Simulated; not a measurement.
# Cs2Eu2Cl6, PBE: a self-consistent calculation at fixed positions

Program: an electronic-structure code (development build), plane waves with its own PAW datasets. The cell is strained, with displaced atoms. It was generated, and needn't be a real material.

## Input

Lengths are in Å, energies in eV and positions fractional. Keys for the starting density, mixing and convergence are left out.

```yaml
crystal:
  lattice:
    - [11.490132, 0.037429, -0.050988]
    - [0.018715, 5.745628, 0.054399]
    - [-0.025635, 0.0547, 5.765596]
  atoms:
    - { symbol: Cs, position: [0.017987, 0.99851, 0.999041] }
    - { symbol: Cs, position: [0.535924, 0.975911, 0.033367] }
    - { symbol: Eu, position: [0.242408, 0.513203, 0.576143] }
    - { symbol: Eu, position: [0.748121, 0.474632, 0.518987] }
    - { symbol: Cl, position: [0.244579, 0.476597, 0.971128] }
    - { symbol: Cl, position: [0.73443, 0.519454, 0.959157] }
    - { symbol: Cl, position: [0.006491, 0.473321, 0.477411] }
    - { symbol: Cl, position: [0.483126, 0.564606, 0.517807] }
    - { symbol: Cl, position: [0.26724, 0.039157, 0.4951] }
    - { symbol: Cl, position: [0.747749, 0.976988, 0.432529] }
kpoints:
  mp_grid: { grid: [2, 3, 3], shift: [0.0, 0.5, 0.5] }
magnetization:
  spin_polarized: false
scf:
  occupations: { method: fermi_dirac }
  lower_state_search: "off"
hamiltonian:
  pseudopotentials: { kind: paw }
  xc: pbe
basis:
  ecutwfc: 420
```

## Result

- Free energy: -35358.2747 eV per cell, -3535.8275 eV per atom (its zero depends on the PAW datasets)
- Energy extrapolated to zero smearing: -35357.3435 eV per cell
- Valence electrons: 94
- k-points at the start of the run: 10
- Spin: not polarised

Electrons near each atom are the smooth valence density's integral over a sphere (radii in Å: Cs 1.40, Eu 1.40, Cl 1.28). The spheres may overlap, only waves up to 11 Å⁻¹ are summed, and the values aren't ionic charges.

| Atom | Electrons |
|---|---|
| Cs 1 | 6.67 |
| Cs 2 | 6.68 |
| Eu 3 | 14.97 |
| Eu 4 | 14.80 |
| Cl 5 | 6.36 |
| Cl 6 | 6.26 |
| Cl 7 | 6.22 |
| Cl 8 | 6.21 |
| Cl 9 | 6.21 |
| Cl 10 | 6.23 |

Long-wave Fourier components of the smooth valence density, as its integral over the cell times exp(-iG·r), in electrons:

| h k l | d, Å | Re | Im |
|---|---|---|---|
| 1 0 0 | 11.490 | -0.54 | -0.11 |
| 0 0 1 | 5.765 | -25.4 | 6.66 |
| 2 0 0 | 5.745 | -27.8 | -5.53 |
| 0 1 0 | 5.745 | -26.6 | 0.57 |
| 1 0 -1 | 5.171 | -6.53 | 0.42 |
| 1 1 0 | 5.152 | -1.56 | -2.23 |
| 1 0 1 | 5.134 | 6.83 | 0.42 |
| 1 -1 0 | 5.125 | -0.55 | 5.57 |
| 0 1 1 | 4.108 | 22.3 | -11.1 |
| 2 0 -1 | 4.088 | 21.3 | 3.36 |
| 2 1 0 | 4.076 | 23.7 | 3.24 |
| 2 0 1 | 4.051 | 21.7 | -12.6 |
| 2 -1 0 | 4.049 | 23.1 | -3.36 |
| 0 1 -1 | 4.031 | 22.4 | 13.1 |

This state isn't known to be the ground state.
